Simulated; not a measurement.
# Re3F18Rb6, r2SCAN +U: a self-consistent calculation at fixed positions

Program: an electronic-structure code (development build), plane waves with its own PAW datasets. The cell is a slab in vacuum. It was generated, and needn't be a real material.

## Input

Lengths are in Å, energies in eV and positions fractional. Keys for the starting density, mixing and convergence are left out.

```yaml
crystal:
  lattice:
    - [6.33603, 0.0, 0.0]
    - [2.790167, 7.011091, 0.0]
    - [0.0, 0.0, 26.59092061]
  atoms:
    - { symbol: Re, position: [0.171202, 0.677026, 0.40565021] }
    - { symbol: Re, position: [0.40726, 0.205939, 0.53977163] }
    - { symbol: Re, position: [0.646708, 0.771347, 0.66960225] }
    - { symbol: F, position: [0.480563, 0.462685, 0.41082562] }
    - { symbol: F, position: [0.734774, 0.043513, 0.54397775] }
    - { symbol: F, position: [0.949342, 0.588538, 0.68034202] }
    - { symbol: F, position: [0.92913, 0.161493, 0.3354585] }
    - { symbol: F, position: [0.14853, 0.746976, 0.46974661] }
    - { symbol: F, position: [0.369322, 0.296017, 0.60352318] }
    - { symbol: F, position: [0.009567, 0.478831, 0.41220502] }
    - { symbol: F, position: [0.239369, 0.031705, 0.54046486] }
    - { symbol: F, position: [0.475222, 0.604382, 0.67467888] }
    - { symbol: F, position: [0.322568, 0.834073, 0.39604995] }
    - { symbol: F, position: [0.538103, 0.41517, 0.53284021] }
    - { symbol: F, position: [0.745506, 0.976459, 0.65964479] }
    - { symbol: F, position: [0.192832, 0.598064, 0.32999469] }
    - { symbol: F, position: [0.470579, 0.138225, 0.46614376] }
    - { symbol: F, position: [0.685791, 0.699072, 0.60081553] }
    - { symbol: F, position: [0.84539, 0.868704, 0.3969425] }
    - { symbol: F, position: [0.067345, 0.410768, 0.52918885] }
    - { symbol: F, position: [0.266496, 0.964363, 0.65740018] }
    - { symbol: Rb, position: [0.424167, 0.139387, 0.35233944] }
    - { symbol: Rb, position: [0.680637, 0.685229, 0.47884238] }
    - { symbol: Rb, position: [0.859807, 0.267223, 0.62090066] }
    - { symbol: Rb, position: [0.686174, 0.613503, 0.31965798] }
    - { symbol: Rb, position: [0.910116, 0.151085, 0.45651175] }
    - { symbol: Rb, position: [0.137073, 0.739565, 0.57919664] }
kpoints:
  mp_grid: { grid: [3, 3, 1], shift: [0.5, 0.0, 0.0] }
magnetization:
  spin_polarized: false
scf:
  occupations: { method: fermi_dirac, width: 0.1474 }
  lower_state_search: "off"
hamiltonian:
  pseudopotentials: { kind: paw }
  xc: r2scan
  hubbard:
    projectors: all-electron-ortho-atomic
    sites: [{ species: Re, l: d, u: 2.36, j: 0.48 }]
efield:
  axis: 3
  dipole_correction: true
basis:
  ecutwfc: 500
```

## Result

- Free energy: -66891.6247 eV per cell, -2477.4676 eV per atom (its zero depends on the PAW datasets)
- Energy extrapolated to zero smearing: -66891.1294 eV per cell
- Valence electrons: 225
- k-points at the start of the run: 5
- Spin: not polarised

Electrons near each atom are the smooth valence density's integral over a sphere (radii in Å: Re 1.40, F 0.96, Rb 1.40). The spheres may overlap, only waves up to 11 Å⁻¹ are summed, and the values aren't ionic charges.

| Atom | Electrons |
|---|---|
| Re 1 | 14.36 |
| Re 2 | 13.96 |
| Re 3 | 13.88 |
| F 4 | 6.72 |
| F 5 | 6.75 |
| F 6 | 6.72 |
| F 7 | 6.65 |
| F 8 | 6.85 |
| F 9 | 6.78 |
| F 10 | 6.71 |
| F 11 | 6.74 |
| F 12 | 6.71 |
| F 13 | 6.84 |
| F 14 | 6.73 |
| F 15 | 6.75 |
| F 16 | 6.70 |
| F 17 | 6.72 |
| F 18 | 6.76 |
| F 19 | 6.73 |
| F 20 | 6.70 |
| F 21 | 6.66 |
| Rb 22 | 7.44 |
| Rb 23 | 7.46 |
| Rb 24 | 7.45 |
| Rb 25 | 7.43 |
| Rb 26 | 7.46 |
| Rb 27 | 7.45 |

Eigenvalues of the Hubbard occupation matrices (for one spin):

- Re 1 5d: 0.26 0.29 0.31 0.65 0.87
- Re 2 5d: 0.25 0.28 0.31 0.58 0.94
- Re 3 5d: 0.21 0.24 0.31 0.69 0.97

Long-wave Fourier components of the smooth valence density, as its integral over the cell times exp(-iG·r), in electrons:

| h k l | d, Å | Re | Im |
|---|---|---|---|
| 0 0 1 | 26.591 | -170 | 8.28 |
| 0 0 2 | 13.296 | 53.3 | -5.87 |
| 0 0 3 | 8.864 | 33.3 | -5.10 |
| 0 1 0 | 7.011 | -4.45 | 19.5 |
| 0 1 1 | 6.779 | -3.07 | 2.02 |
| 0 1 -1 | 6.779 | 4.97 | -14.2 |
| 0 0 4 | 6.648 | -40.7 | 11.1 |
| 0 1 2 | 6.202 | -1.48 | -31.0 |
| 0 1 -2 | 6.202 | 11.1 | -8.99 |
| 1 0 0 | 5.887 | -10.4 | -4.87 |
| 1 0 1 | 5.748 | -7.57 | -3.74 |
| 1 0 -1 | 5.748 | 23.3 | 23.3 |
| 1 1 0 | 5.654 | -9.20 | 14.4 |
| 1 1 1 | 5.530 | 15.7 | -34.4 |

This state isn't known to be the ground state.
